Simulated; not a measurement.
# Na2Sb2O6, r2SCAN: a self-consistent calculation at fixed positions

Program: an electronic-structure code (development build), plane waves with its own PAW datasets. The cell is strained, with displaced atoms. It was generated, and needn't be a real material.

## Input

Lengths are in Å, energies in eV and positions fractional. Keys for the starting density, mixing and convergence are left out.

```yaml
crystal:
  lattice:
    - [2.703559, 4.295346, 0.079887]
    - [-2.840901, 4.37464, 0.182789]
    - [-0.057309, -2.738059, 5.510405]
  atoms:
    - { symbol: Na, position: [0.671159, 0.669967, 0.91817] }
    - { symbol: Na, position: [0.361519, 0.338368, 0.085606] }
    - { symbol: Sb, position: [0.855176, 0.82876, 0.493629] }
    - { symbol: Sb, position: [0.142915, 0.168922, 0.490532] }
    - { symbol: O, position: [0.781401, 0.026173, 0.286303] }
    - { symbol: O, position: [0.494431, 0.810676, 0.28536] }
    - { symbol: O, position: [0.041094, 0.429522, 0.28427] }
    - { symbol: O, position: [0.20455, 0.945439, 0.717964] }
    - { symbol: O, position: [0.545475, 0.18954, 0.660429] }
    - { symbol: O, position: [0.959156, 0.526455, 0.720758] }
kpoints:
  mp_grid: { grid: [4, 4, 3], shift: [0.5, 0.5, 0.0] }
magnetization:
  spin_polarized: false
scf:
  occupations: { method: fermi_dirac }
  lower_state_search: "off"
hamiltonian:
  pseudopotentials: { kind: paw }
  xc: r2scan
basis:
  ecutwfc: 500
```

## Result

- Free energy: -19385.2589 eV per cell, -1938.5259 eV per atom (its zero depends on the PAW datasets)
- Energy extrapolated to zero smearing: -19385.2589 eV per cell
- Valence electrons: 84
- k-points at the start of the run: 24
- Spin: not polarised

Electrons near each atom are the smooth valence density's integral over a sphere (radii in Å: Na 1.40, Sb 1.40, O 0.95). The spheres may overlap, only waves up to 11 Å⁻¹ are summed, and the values aren't ionic charges.

| Atom | Electrons |
|---|---|
| Na 1 | 8.55 |
| Na 2 | 8.36 |
| Sb 3 | 14.41 |
| Sb 4 | 13.77 |
| O 5 | 5.92 |
| O 6 | 5.79 |
| O 7 | 5.78 |
| O 8 | 5.76 |
| O 9 | 5.75 |
| O 10 | 5.71 |

Long-wave Fourier components of the smooth valence density, as the integral over the cell of the density times exp(-iG·r), in electrons:

| h k l | d, Å | Re | Im |
|---|---|---|---|
| 0 0 1 | 5.588 | -19.5 | -2.01 |
| 0 1 0 | 4.625 | 7.27 | -0.21 |
| 1 0 0 | 4.443 | 7.53 | 2.41 |
| 1 1 -1 | 4.135 | -1.08 | -3.01 |
| 1 0 -1 | 4.036 | -18.3 | -1.58 |
| 0 1 -1 | 4.014 | -14.9 | 3.06 |
| 1 1 0 | 3.938 | -21.9 | 0.17 |
| 0 1 1 | 3.236 | -19.5 | 0.61 |
| 1 0 1 | 3.101 | -16.9 | 1.21 |
| 1 1 -2 | 2.929 | -16.9 | 5.40 |
| 0 0 2 | 2.794 | 1.23 | -0.08 |
| 1 -1 0 | 2.770 | 17.3 | 0.61 |
| 1 1 1 | 2.726 | 7.91 | 0.83 |
| 1 0 -2 | 2.710 | 13.0 | -3.74 |

This state isn't known to be the ground state.
